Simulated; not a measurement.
# NaAlS2O8, r2SCAN: a self-consistent calculation at fixed positions

Program: an electronic-structure code (development build), plane waves with its own PAW datasets. The cell is a known structure type with other elements put in, at an estimated volume. It was generated, and needn't be a real material.

## Input

Lengths are in Å, energies in eV and positions fractional. Keys for the starting density, mixing and convergence are left out.

```yaml
crystal:
  lattice:
    - [4.554408, 0.0, 0.0]
    - [-2.277204, 3.944237, 0.0]
    - [0.0, 0.0, 7.703589]
  atoms:
    - { symbol: Na, position: [0.0, 0.0, 0.0] }
    - { symbol: Al, position: [0.0, 0.0, 0.5] }
    - { symbol: S, position: [0.3333, 0.6667, 0.222] }
    - { symbol: S, position: [0.6667, 0.3333, 0.778] }
    - { symbol: O, position: [0.3333, 0.6667, 0.016] }
    - { symbol: O, position: [0.6667, 0.3333, 0.984] }
    - { symbol: O, position: [0.328, 0.344, 0.317] }
    - { symbol: O, position: [0.656, 0.984, 0.317] }
    - { symbol: O, position: [0.016, 0.672, 0.317] }
    - { symbol: O, position: [0.344, 0.328, 0.683] }
    - { symbol: O, position: [0.984, 0.656, 0.683] }
    - { symbol: O, position: [0.672, 0.016, 0.683] }
kpoints:
  mp_grid: { grid: [5, 5, 3], shift: [0.0, 0.0, 0.5] }
magnetization:
  spin_polarized: false
scf:
  occupations: { method: fermi_dirac, width: 0.0148 }
  lower_state_search: "off"
hamiltonian:
  pseudopotentials: { kind: paw }
  xc: r2scan
basis:
  ecutwfc: 500
```

## Result

- Free energy: -8385.7585 eV per cell, -698.8132 eV per atom (its zero depends on the PAW datasets)
- Energy extrapolated to zero smearing: -8385.7585 eV per cell
- Valence electrons: 72
- k-points at the start of the run: 24
- Spin: not polarised

Electrons near each atom are the smooth valence density's integral over a sphere (radii in Å: Na 1.40, Al 1.40, S 1.32, O 0.95). The spheres may overlap, only waves up to 11 Å⁻¹ are summed, and the values aren't ionic charges.

| Atom | Electrons |
|---|---|
| Na 1 | 8.21 |
| Al 2 | 2.10 |
| S 3 | 7.73 |
| S 4 | 7.73 |
| O 5 | 5.73 |
| O 6 | 5.73 |
| O 7 | 5.77 |
| O 8 | 5.77 |
| O 9 | 5.77 |
| O 10 | 5.77 |
| O 11 | 5.77 |
| O 12 | 5.77 |

Long-wave Fourier components of the smooth valence density, as its integral over the cell times exp(-iG·r), in electrons:

| h k l | d, Å | Re | Im |
|---|---|---|---|
| 0 0 1 | 7.704 | 5.29 | 0.00 |
| 0 1 0 | 3.944 | -0.52 | 0.00 |
| 1 0 0 | 3.944 | -0.52 | 0.00 |
| 1 -1 0 | 3.944 | -0.53 | 0.00 |
| 0 0 2 | 3.852 | -8.38 | 0.00 |
| 0 1 1 | 3.511 | 8.20 | 0.00 |
| 0 1 -1 | 3.511 | -5.58 | 0.00 |
| 1 0 1 | 3.511 | -5.58 | 0.00 |
| 1 0 -1 | 3.511 | 8.20 | 0.00 |
| 1 -1 1 | 3.511 | 8.19 | 0.00 |
| 1 -1 -1 | 3.511 | -5.58 | 0.00 |
| 0 1 2 | 2.756 | 5.93 | 0.00 |
| 0 1 -2 | 2.756 | 2.70 | 0.00 |
| 1 0 2 | 2.756 | 2.70 | 0.00 |

This state isn't known to be the ground state.
